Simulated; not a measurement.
# Co2Cl4, PBE +U: a self-consistent calculation at fixed positions

Program: an electronic-structure code (development build), plane waves with its own PAW datasets. The cell is a known structure type with other elements put in, at an estimated volume. It was generated, and needn't be a real material.

## Input

Lengths are in Å, energies in eV and positions fractional. Keys for the starting density, mixing and convergence are left out.

```yaml
crystal:
  lattice:
    - [5.70582544, 0.0, 0.0]
    - [0.0, 5.70582544, 0.0]
    - [0.0, 0.0, 3.75073392]
  atoms:
    - { symbol: Co, position: [0.0, 0.0, 0.0], spin: 3.0 }
    - { symbol: Co, position: [0.5, 0.5, 0.5], spin: -3.0 }
    - { symbol: Cl, position: [0.304, 0.304, 0.0] }
    - { symbol: Cl, position: [0.696, 0.696, 0.0] }
    - { symbol: Cl, position: [0.804, 0.196, 0.5] }
    - { symbol: Cl, position: [0.196, 0.804, 0.5] }
kpoints:
  mp_grid: { grid: [3, 3, 5], shift: [0.0, 0.0, 0.5] }
magnetization:
  spin_polarized: true
scf:
  occupations: { method: gaussian, width: 0.0666 }
hamiltonian:
  pseudopotentials: { kind: paw }
  xc: pbe
  hubbard:
    sites: [{ species: Co, l: d, u_eff: 3.84 }]
    projectors: all-electron-ortho-atomic
basis:
  ecutwfc: 420
```

## Result

- Free energy: -14571.8990 eV per cell, -2428.6498 eV per atom (its zero depends on the PAW datasets)
- Energy extrapolated to zero smearing: -14571.8990 eV per cell
- Valence electrons: 62
- k-points at the start of the run: 12
- Spin: collinear
- Total spin moment of the cell: about 0.0 μB

Electrons near each atom are the smooth valence density's integral over a sphere (radii in Å: Co 1.39, Cl 1.28). The spheres may overlap, only waves up to 11 Å⁻¹ are summed, and the values aren't ionic charges. The spin moments are the program's own, from other spheres that don't overlap.

| Atom | Electrons | Spin moment, μB |
|---|---|---|
| Co 1 | 16.05 | 2.62 |
| Co 2 | 16.05 | -2.62 |
| Cl 3 | 6.28 | -0.03 |
| Cl 4 | 6.28 | -0.03 |
| Cl 5 | 6.28 | 0.03 |
| Cl 6 | 6.28 | 0.03 |

Long-wave Fourier components of the smooth valence density, as its integral over the cell times exp(-iG·r), in electrons:

| h k l | d, Å | Re | Im |
|---|---|---|---|
| 1 1 0 | 4.035 | 29.9 | 0.00 |
| 1 -1 0 | 4.035 | 29.9 | 0.00 |
| 0 1 1 | 3.134 | 20.3 | 0.00 |
| 0 1 -1 | 3.134 | 20.3 | 0.00 |
| 1 0 1 | 3.134 | 20.3 | 0.00 |
| 1 0 -1 | 3.134 | 20.3 | 0.00 |
| 0 2 0 | 2.853 | 14.2 | 0.00 |
| 2 0 0 | 2.853 | 14.2 | 0.00 |
| 1 1 1 | 2.747 | -10.9 | 0.00 |
| 1 1 -1 | 2.747 | -10.9 | 0.00 |
| 1 -1 1 | 2.747 | 10.9 | 0.00 |
| 1 -1 -1 | 2.747 | 10.9 | 0.00 |
| 1 2 0 | 2.552 | 6.36 | 0.00 |
| 1 -2 0 | 2.552 | -6.36 | 0.00 |

This state isn't known to be the ground state.
